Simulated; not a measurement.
# Os4Pd4Ga4, a composed functional: a self-consistent calculation at fixed positions

Program: an electronic-structure code (development build), plane waves with its own PAW datasets. The cell is a known structure type with other elements put in, then strained and with its atoms displaced. It was generated, and needn't be a real material.

## Input

Lengths are in Å, energies in eV and positions fractional. Keys for the starting density, mixing and convergence are left out.

```yaml
crystal:
  lattice:
    - [6.220919, -0.06843, 0.018162]
    - [-0.043709, 3.928152, 0.026249]
    - [0.020097, 0.045474, 6.747604]
  atoms:
    - { symbol: Os, position: [0.985316, 0.263132, 0.695808] }
    - { symbol: Os, position: [0.518133, 0.71186, 0.236719] }
    - { symbol: Os, position: [0.456499, 0.278227, 0.795739] }
    - { symbol: Os, position: [0.027992, 0.765096, 0.305197] }
    - { symbol: Pd, position: [0.20134, 0.25998, 0.092912] }
    - { symbol: Pd, position: [0.286356, 0.760409, 0.631975] }
    - { symbol: Pd, position: [0.724678, 0.235479, 0.350929] }
    - { symbol: Pd, position: [0.786158, 0.760448, 0.9048] }
    - { symbol: Ga, position: [0.331104, 0.280571, 0.448976] }
    - { symbol: Ga, position: [0.150925, 0.702346, 0.898927] }
    - { symbol: Ga, position: [0.857579, 0.26943, 0.075466] }
    - { symbol: Ga, position: [0.666145, 0.742074, 0.579643] }
kpoints:
  mp_grid: { grid: [3, 5, 3], shift: [0.5, 0.0, 0.0] }
magnetization:
  spin_polarized: false
scf:
  occupations: { method: gaussian, width: 0.0744 }
  lower_state_search: "off"
hamiltonian:
  pseudopotentials: { kind: paw }
  xc: { exchange: { rpw86: 0.3, pbe: 0.7 }, correlation: pbe }
basis:
  ecutwfc: 420
```

## Result

- Free energy: -88731.1056 eV per cell, -7394.2588 eV per atom (its zero depends on the PAW datasets)
- Energy extrapolated to zero smearing: -88731.0892 eV per cell
- Valence electrons: 188
- k-points at the start of the run: 23
- Spin: not polarised

Electrons near each atom are the smooth valence density's integral over a sphere (radii in Å: Os 1.40, Pd 1.40, Ga 1.40). The spheres may overlap, only waves up to 11 Å⁻¹ are summed, and the values aren't ionic charges.

| Atom | Electrons |
|---|---|
| Os 1 | 14.86 |
| Os 2 | 14.93 |
| Os 3 | 14.99 |
| Os 4 | 14.74 |
| Pd 5 | 18.06 |
| Pd 6 | 18.41 |
| Pd 7 | 18.20 |
| Pd 8 | 17.89 |
| Ga 9 | 12.93 |
| Ga 10 | 13.79 |
| Ga 11 | 13.68 |
| Ga 12 | 12.74 |

Long-wave Fourier components of the smooth valence density, as its integral over the cell times exp(-iG·r), in electrons:

| h k l | d, Å | Re | Im |
|---|---|---|---|
| 0 0 1 | 6.747 | 0.52 | 2.17 |
| 1 0 0 | 6.220 | 5.19 | -3.24 |
| 1 0 1 | 4.587 | 28.1 | 1.51 |
| 1 0 -1 | 4.559 | 8.82 | 2.41 |
| 0 1 0 | 3.927 | -9.22 | -0.34 |
| 0 1 1 | 3.414 | -15.8 | -5.09 |
| 0 1 -1 | 3.374 | 9.50 | -2.57 |
| 0 0 2 | 3.373 | -8.14 | 2.60 |
| 1 -1 0 | 3.354 | 4.91 | 7.44 |
| 1 1 0 | 3.288 | 0.16 | 1.50 |
| 2 0 0 | 3.110 | -21.7 | 1.29 |
| 1 -1 -1 | 3.014 | 4.48 | -0.22 |
| 1 -1 1 | 2.994 | 7.90 | 1.41 |
| 1 0 2 | 2.973 | -11.3 | -2.70 |

This state isn't known to be the ground state.
